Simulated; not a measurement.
# Cu2Se2Fe2O2, PBE: a self-consistent calculation at fixed positions

Program: an electronic-structure code (development build), plane waves with its own PAW datasets. The cell is a known structure type with other elements put in, then strained and with its atoms displaced. It was generated, and needn't be a real material.

## Input

Lengths are in Å, energies in eV and positions fractional. Keys for the starting density, mixing and convergence are left out.

```yaml
crystal:
  lattice:
    - [3.974214, -0.001984, 0.003981]
    - [-0.001984, 3.982291, -0.012318]
    - [0.009005, -0.027864, 9.071546]
  atoms:
    - { symbol: Cu, position: [0.755215, 0.267435, 0.51837], spin: 1, spin_axis: [1.0, 0.0, 0.0] }
    - { symbol: Cu, position: [0.245666, 0.753039, 0.49796], spin: 1, spin_axis: [-0.5, 0.86602, 0.0] }
    - { symbol: Se, position: [0.273982, 0.273957, 0.338547] }
    - { symbol: Se, position: [0.76413, 0.784118, 0.634194] }
    - { symbol: Fe, position: [0.207558, 0.793144, 0.976651], spin: 4, spin_axis: [-0.49999, -0.86603, 0.0] }
    - { symbol: Fe, position: [0.737184, 0.250324, 0.006342], spin: 4, spin_axis: [1.0, 1.0e-05, 0.0] }
    - { symbol: O, position: [0.16129, 0.265024, 0.933829] }
    - { symbol: O, position: [0.776976, 0.729143, 0.074325] }
kpoints:
  mp_grid: { grid: [5, 5, 2], shift: [0.5, 0.0, 0.0] }
magnetization:
  noncollinear: true
  spin_orbit: false
scf:
  occupations: { method: fermi_dirac, width: 0.0252 }
hamiltonian:
  pseudopotentials: { kind: paw }
  xc: pbe
basis:
  ecutwfc: 420
```

## Result

- Free energy: -34281.3041 eV per cell, -4285.1630 eV per atom (its zero depends on the PAW datasets)
- Energy extrapolated to zero smearing: -34281.2970 eV per cell
- Valence electrons: 114
- k-points at the start of the run: 26
- Spin: spinor wavefunctions
- Total spin moment of the cell: about (4.3, -7.2, 0.0) μB

Electrons near each atom are the smooth valence density's integral over a sphere (radii in Å: Cu 1.40, Se 1.40, Fe 1.40, O 0.95). The spheres may overlap, only waves up to 11 Å⁻¹ are summed, and the values aren't ionic charges. The spin moments are the program's own, under a smooth weight round each atom that overlaps its neighbours', so an atom can show some of a neighbour's spin and they needn't add up to the total.

| Atom | Electrons | Spin moment (x, y, z), μB |
|---|---|---|
| Cu 1 | 18.77 | 0.01, -0.02, 0.00 |
| Cu 2 | 18.71 | 0.01, -0.02, 0.00 |
| Se 3 | 14.96 | 0.02, -0.03, 0.00 |
| Se 4 | 15.28 | 0.02, -0.03, 0.00 |
| Fe 5 | 15.49 | 1.75, -3.00, 0.00 |
| Fe 6 | 15.68 | 1.79, -3.01, 0.00 |
| O 7 | 5.70 | 0.43, -0.74, 0.00 |
| O 8 | 5.60 | 0.38, -0.65, 0.00 |

Long-wave Fourier components of the smooth valence density, as its integral over the cell times exp(-iG·r), in electrons:

| h k l | d, Å | Re | Im |
|---|---|---|---|
| 0 0 1 | 9.071 | -13.9 | 1.63 |
| 0 0 2 | 4.536 | 58.3 | -2.23 |
| 0 1 0 | 3.982 | 1.62 | -0.51 |
| 1 0 0 | 3.974 | 6.15 | 1.25 |
| 0 1 -1 | 3.655 | 17.9 | -6.28 |
| 1 0 1 | 3.643 | -10.3 | 3.06 |
| 0 1 1 | 3.638 | -12.0 | 1.42 |
| 1 0 -1 | 3.638 | 19.7 | -4.16 |
| 0 0 3 | 3.024 | 15.3 | 12.9 |
| 0 1 -2 | 3.002 | -17.8 | 5.12 |
| 1 0 2 | 2.992 | 39.8 | 3.52 |
| 1 0 -2 | 2.986 | -28.9 | 4.35 |
| 0 1 2 | 2.983 | 20.7 | 0.41 |
| 1 -1 0 | 2.814 | -20.0 | -5.55 |

This state isn't known to be the ground state.
